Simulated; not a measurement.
# EuF11Zr2Ru, PBE: a self-consistent calculation at fixed positions

Program: an electronic-structure code (development build), plane waves with its own PAW datasets. The cell is a known structure type with other elements put in, at an estimated volume. It was generated, and needn't be a real material.

## Input

Lengths are in Å, energies in eV and positions fractional. Keys for the starting density, mixing and convergence are left out.

```yaml
crystal:
  lattice:
    - [5.877365, -2.022579, 5.059783]
    - [-0.817418, 5.831017, 0.0]
    - [-2.228158, -2.022579, 5.059783]
  atoms:
    - { symbol: Eu, position: [0.0, 0.0, 0.0] }
    - { symbol: F, position: [0.3479, 0.7396, 0.2608] }
    - { symbol: F, position: [0.6521, 0.2604, 0.7392] }
    - { symbol: F, position: [0.5, 0.5, 0.5] }
    - { symbol: F, position: [0.6985, 0.2033, 0.2204] }
    - { symbol: F, position: [0.3015, 0.7967, 0.7796] }
    - { symbol: Zr, position: [0.2313, 0.4993, 0.5007] }
    - { symbol: Zr, position: [0.7687, 0.5007, 0.4993] }
    - { symbol: Ru, position: [0.5, 0.0, 0.0] }
    - { symbol: F, position: [0.9998, 0.3344, 0.3351] }
    - { symbol: F, position: [0.0002, 0.6656, 0.6649] }
    - { symbol: F, position: [0.3011, 0.2207, 0.2026] }
    - { symbol: F, position: [0.6989, 0.7793, 0.7974] }
    - { symbol: F, position: [0.1098, 0.2662, 0.7336] }
    - { symbol: F, position: [0.8902, 0.7338, 0.2664] }
kpoints:
  mp_grid: { grid: [3, 4, 4], shift: [0.5, 0.5, 0.5] }
magnetization:
  spin_polarized: false
scf:
  occupations: { method: fermi_dirac }
  lower_state_search: "off"
hamiltonian:
  pseudopotentials: { kind: paw }
  xc: pbe
basis:
  ecutwfc: 420
```

## Result

- Free energy: -31913.3464 eV per cell, -2127.5564 eV per atom (its zero depends on the PAW datasets)
- Energy extrapolated to zero smearing: -31912.8153 eV per cell
- Valence electrons: 134
- k-points at the start of the run: 24
- Spin: not polarised

Electrons near each atom are the smooth valence density's integral over a sphere (radii in Å: Eu 1.40, F 0.96, Zr 1.40, Ru 1.40). The spheres may overlap, only waves up to 11 Å⁻¹ are summed, and the values aren't ionic charges.

| Atom | Electrons |
|---|---|
| Eu 1 | 14.81 |
| F 2 | 6.71 |
| F 3 | 6.71 |
| F 4 | 6.74 |
| F 5 | 6.72 |
| F 6 | 6.72 |
| Zr 7 | 10.29 |
| Zr 8 | 10.29 |
| Ru 9 | 14.80 |
| F 10 | 6.77 |
| F 11 | 6.77 |
| F 12 | 6.72 |
| F 13 | 6.72 |
| F 14 | 6.77 |
| F 15 | 6.77 |

Long-wave Fourier components of the smooth valence density, as its integral over the cell times exp(-iG·r), in electrons:

| h k l | d, Å | Re | Im |
|---|---|---|---|
| 1 0 0 | 7.204 | 3.43 | 0.00 |
| 0 1 0 | 5.415 | -0.12 | 0.00 |
| 0 0 1 | 5.413 | -0.14 | 0.00 |
| 1 -1 0 | 5.060 | -6.39 | 0.00 |
| 1 0 1 | 5.060 | -6.43 | 0.00 |
| 1 -1 1 | 4.659 | 0.37 | 0.00 |
| 0 1 -1 | 4.246 | 59.0 | 0.00 |
| 1 1 0 | 3.843 | -2.05 | 0.00 |
| 1 0 -1 | 3.842 | -2.13 | 0.00 |
| 2 -1 1 | 3.646 | 4.00 | 0.00 |
| 2 0 0 | 3.602 | 5.93 | 0.00 |
| 0 1 1 | 3.514 | 38.3 | 0.00 |
| 2 -1 0 | 3.481 | 41.1 | 0.00 |
| 2 0 1 | 3.481 | 40.9 | 0.00 |

This state isn't known to be the ground state.
